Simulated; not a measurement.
# Cu2WSi2, a composed functional: a self-consistent calculation at fixed positions

Program: an electronic-structure code (development build), plane waves with its own PAW datasets. The cell is a known structure type with other elements put in, at an estimated volume. It was generated, and needn't be a real material.

## Input

Lengths are in Å, energies in eV and positions fractional. Keys for the starting density, mixing and convergence are left out.

```yaml
crystal:
  lattice:
    - [0.0, 4.008041, 0.0]
    - [4.008041, 0.0, 0.0]
    - [2.004021, 2.004021, -4.698019]
  atoms:
    - { symbol: Cu, position: [0.75, 0.25, 0.5], spin: 1.0 }
    - { symbol: Cu, position: [0.25, 0.75, 0.5], spin: 1.0 }
    - { symbol: W, position: [0.0, 0.0, 0.0], spin: -1.0 }
    - { symbol: Si, position: [0.375, 0.375, 0.25] }
    - { symbol: Si, position: [0.625, 0.625, 0.75] }
kpoints:
  mp_grid: { grid: [3, 3, 2], shift: [0, 0, 0] }
magnetization:
  spin_polarized: true
scf:
  occupations: { method: fermi_dirac, width: 0.0565 }
hamiltonian:
  pseudopotentials: { kind: paw }
  xc:
    exchange: pbe
    correlation: pbe
    exx: { coeff: 0.311, omega: 0.153 }
basis:
  ecutwfc: 420
```

## Result

The hybrid ran on the mesh above. Its free energy and density were then corrected to a 5×5×4 mesh, by adding the change that a PBE run showed between the two meshes.

- Free energy: -24903.3598 eV per cell, -4980.6720 eV per atom (its zero depends on the PAW datasets)
- Valence electrons: 60
- k-points at the start of the run: 8
- Spin: collinear
- Total spin moment of the cell: about -2.6 μB

Electrons near each atom are the smooth valence density's integral over a sphere (radii in Å: Cu 1.40, W 1.40, Si 1.40). The spheres may overlap, only waves up to 11 Å⁻¹ are summed, and the values aren't ionic charges. The spin moments are the program's own, from other spheres that don't overlap.

| Atom | Electrons | Spin moment, μB |
|---|---|---|
| Cu 1 | 18.94 | 0.00 |
| Cu 2 | 18.94 | 0.00 |
| W 3 | 11.94 | -2.03 |
| Si 4 | 3.58 | 0.04 |
| Si 5 | 3.58 | 0.04 |

Long-wave Fourier components of the smooth valence density, as its integral over the cell times exp(-iG·r), in electrons:

| h k l | d, Å | Re | Im |
|---|---|---|---|
| 0 0 1 | 4.698 | -23.2 | 0.00 |
| 0 1 0 | 3.687 | 6.44 | 0.00 |
| 1 0 0 | 3.687 | 6.44 | 0.00 |
| 0 1 1 | 3.687 | 6.45 | 0.00 |
| 1 0 1 | 3.687 | 6.45 | 0.00 |
| 1 1 1 | 2.834 | -20.0 | 0.00 |
| 1 -1 0 | 2.834 | -20.0 | 0.00 |
| 0 1 -1 | 2.468 | 6.24 | 0.00 |
| 1 0 -1 | 2.468 | 6.24 | 0.00 |
| 0 1 2 | 2.468 | 6.25 | 0.00 |
| 1 0 2 | 2.468 | 6.25 | 0.00 |
| 1 1 0 | 2.427 | 31.6 | 0.00 |
| 1 -1 1 | 2.427 | 31.5 | 0.00 |
| 1 -1 -1 | 2.427 | 31.5 | 0.00 |

This state isn't known to be the ground state.
